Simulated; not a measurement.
# W, r2SCAN: a self-consistent calculation at fixed positions

Program: an electronic-structure code (development build), plane waves with its own PAW datasets. The cell matches entry 9006515 of the Crystallography Open Database, at 1.015 times its volume per atom.

## Input

Lengths are in Å, energies in eV and positions fractional. Keys for the starting density, mixing and convergence are left out.

```yaml
crystal:
  lattice:
    - [-1.61433006, 1.61433006, 1.61433006]
    - [1.61433006, -1.61433006, 1.61433006]
    - [1.61433006, 1.61433006, -1.61433006]
  atoms:
    - { symbol: W, position: [0.0, 0.0, 0.0] }
kpoints:
  mp_grid: { grid: [8, 8, 8], shift: [0.0, 0.0, 0.0] }
magnetization:
  spin_polarized: false
scf:
  occupations: { method: fermi_dirac }
  lower_state_search: "off"
hamiltonian:
  pseudopotentials: { kind: paw }
  xc: r2scan
basis:
  ecutwfc: 500
```

## Result

- Free energy: -10397.2582 eV per cell, -10397.2582 eV per atom (its zero depends on the PAW datasets)
- Energy extrapolated to zero smearing: -10397.2552 eV per cell
- Valence electrons: 14
- k-points at the start of the run: 29
- Spin: not polarised

Electrons near each atom are the smooth valence density's integral over a sphere (radii in Å: W 1.40). The spheres may overlap, only waves up to 11 Å⁻¹ are summed, and the values aren't ionic charges.

| Atom | Electrons |
|---|---|
| W 1 | 12.50 |

Long-wave Fourier components of the smooth valence density, as its integral over the cell times exp(-iG·r), in electrons:

| h k l | d, Å | Re | Im |
|---|---|---|---|
| 0 0 1 | 2.283 | 4.94 | 0.00 |
| 0 1 0 | 2.283 | 4.94 | 0.00 |
| 0 1 -1 | 2.283 | 4.94 | 0.00 |
| 1 0 0 | 2.283 | 4.94 | 0.00 |
| 1 0 -1 | 2.283 | 4.94 | 0.00 |
| 1 -1 0 | 2.283 | 4.94 | 0.00 |
| 1 1 -1 | 1.614 | 2.26 | 0.00 |
| 1 -1 1 | 1.614 | 2.26 | 0.00 |
| 1 -1 -1 | 1.614 | 2.26 | 0.00 |
| 0 1 1 | 1.318 | 1.13 | 0.00 |
| 0 1 -2 | 1.318 | 1.13 | 0.00 |
| 0 2 -1 | 1.318 | 1.13 | 0.00 |
| 1 0 1 | 1.318 | 1.13 | 0.00 |
| 1 0 -2 | 1.318 | 1.13 | 0.00 |

This state isn't known to be the ground state.
